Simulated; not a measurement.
# MnF3, r2SCAN +U: a self-consistent calculation at fixed positions

Program: an electronic-structure code (development build), plane waves with its own PAW datasets. The cell is a known structure type with other elements put in, at an estimated volume. It was generated, and needn't be a real material.

## Input

Lengths are in Å, energies in eV and positions fractional. Keys for the starting density, mixing and convergence are left out.

```yaml
crystal:
  lattice:
    - [3.93278256, 0.0, 0.0]
    - [0.0, 3.93278256, 0.0]
    - [0.0, 0.0, 3.93278256]
  atoms:
    - { symbol: Mn, position: [0.0, 0.0, 0.0], spin: 4.0 }
    - { symbol: F, position: [0.5, 0.0, 0.0] }
    - { symbol: F, position: [0.0, 0.5, 0.0] }
    - { symbol: F, position: [0.0, 0.0, 0.5] }
kpoints:
  mp_grid: { grid: [5, 5, 5], shift: [0.5, 0.5, 0.5] }
magnetization:
  spin_polarized: true
scf:
  occupations: { method: fermi_dirac, width: 0.0412 }
hamiltonian:
  pseudopotentials: { kind: paw }
  xc: r2scan
  hubbard:
    projectors: all-electron-ortho-atomic
    sites: [{ species: Mn, l: d, u_eff: 3.78 }]
basis:
  ecutwfc: 500
```

## Result

- Free energy: -6334.2873 eV per cell, -1583.5718 eV per atom (its zero depends on the PAW datasets)
- Energy extrapolated to zero smearing: -6334.2852 eV per cell
- Valence electrons: 36
- k-points at the start of the run: 10
- Spin: collinear
- Total spin moment of the cell: about 4.0 μB

Electrons near each atom are the smooth valence density's integral over a sphere (radii in Å: Mn 1.40, F 0.96). The spheres may overlap, only waves up to 11 Å⁻¹ are summed, and the values aren't ionic charges. The spin moments are the program's own, from other spheres that don't overlap.

| Atom | Electrons | Spin moment, μB |
|---|---|---|
| Mn 1 | 14.60 | 3.64 |
| F 2 | 6.74 | -0.05 |
| F 3 | 6.74 | -0.05 |
| F 4 | 6.74 | -0.05 |

Eigenvalues of the Hubbard occupation matrices (spin up; spin down):

- Mn 1 3d: 0.74 0.74 0.99 0.99 0.99; 0.04 0.04 0.04 0.12 0.12

Long-wave Fourier components of the smooth valence density, as the integral over the cell of the density times exp(-iG·r), in electrons:

| h k l | d, Å | Re | Im |
|---|---|---|---|
| 0 0 1 | 3.933 | 17.5 | 0.00 |
| 0 1 0 | 3.933 | 17.5 | 0.00 |
| 1 0 0 | 3.933 | 17.5 | 0.00 |
| 0 1 1 | 2.781 | 4.38 | 0.00 |
| 0 1 -1 | 2.781 | 4.38 | 0.00 |
| 1 0 1 | 2.781 | 4.38 | 0.00 |
| 1 0 -1 | 2.781 | 4.38 | 0.00 |
| 1 1 0 | 2.781 | 4.38 | 0.00 |
| 1 -1 0 | 2.781 | 4.38 | 0.00 |
| 1 1 1 | 2.271 | -5.16 | 0.00 |
| 1 1 -1 | 2.271 | -5.16 | 0.00 |
| 1 -1 1 | 2.271 | -5.16 | 0.00 |
| 1 -1 -1 | 2.271 | -5.16 | 0.00 |
| 0 0 2 | 1.966 | 19.2 | 0.00 |

This state isn't known to be the ground state.
